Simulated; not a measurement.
# InSiS2, a composed functional: a self-consistent calculation at fixed positions

Program: an electronic-structure code (development build), plane waves with its own PAW datasets. The cell is a known structure type with other elements put in, then strained and with its atoms displaced. It was generated, and needn't be a real material.

## Input

Lengths are in Å, energies in eV and positions fractional. Keys for the starting density, mixing and convergence are left out.

```yaml
crystal:
  lattice:
    - [1.840093, 3.193272, 0.004737]
    - [-1.830754, 3.18788, -0.003488]
    - [0.011226, -2.125794, 6.420677]
  atoms:
    - { symbol: In, position: [0.975368, 0.017578, 0.988832] }
    - { symbol: Si, position: [0.504728, 0.476125, 0.511217] }
    - { symbol: S, position: [0.258935, 0.251992, 0.779412] }
    - { symbol: S, position: [0.758502, 0.738779, 0.212793] }
kpoints:
  mp_grid: { grid: [3, 4, 2], shift: [0, 0, 0] }
magnetization:
  spin_polarized: false
scf:
  occupations: { method: fermi_dirac }
hamiltonian:
  pseudopotentials: { kind: paw }
  xc: { exchange: pbe, correlation: pbe, exx: { coeff: 0.42 } }
basis:
  ecutwfc: 420
```

## Result

The hybrid ran on the mesh above. Its free energy and density were then corrected to a 6×6×3 mesh, by adding the change that a PBE run showed between the two meshes.

- Free energy: -8045.7377 eV per cell, -2011.4344 eV per atom (its zero depends on the PAW datasets)
- Valence electrons: 29
- k-points at the start of the run: 14
- Spin: not polarised

Electrons near each atom are the smooth valence density's integral over a sphere (radii in Å: In 1.40, Si 1.40, S 1.32). The spheres may overlap, only waves up to 11 Å⁻¹ are summed, and the values aren't ionic charges.

| Atom | Electrons |
|---|---|
| In 1 | 11.65 |
| Si 2 | 2.71 |
| S 3 | 5.50 |
| S 4 | 5.43 |

Long-wave Fourier components of the smooth valence density, as its integral over the cell times exp(-iG·r), in electrons:

| h k l | d, Å | Re | Im |
|---|---|---|---|
| 0 0 1 | 6.421 | 10.4 | 1.00 |
| 0 0 2 | 3.211 | 3.70 | 0.68 |
| 1 1 -1 | 3.147 | 5.82 | -0.35 |
| 1 0 0 | 3.145 | 6.66 | 1.24 |
| 0 1 0 | 3.134 | 6.46 | -1.00 |
| 1 1 0 | 3.029 | 3.20 | 0.58 |
| 0 1 -1 | 3.021 | 3.14 | -1.20 |
| 1 0 -1 | 3.021 | 3.28 | 1.09 |
| 1 0 1 | 2.662 | 11.3 | 1.31 |
| 1 1 -2 | 2.659 | 11.2 | -0.81 |
| 0 1 1 | 2.648 | 11.3 | -0.01 |
| 1 1 1 | 2.458 | 4.85 | 0.70 |
| 0 1 -2 | 2.456 | 4.32 | -1.64 |
| 1 0 -2 | 2.450 | 4.41 | 0.21 |

This state isn't known to be the ground state.
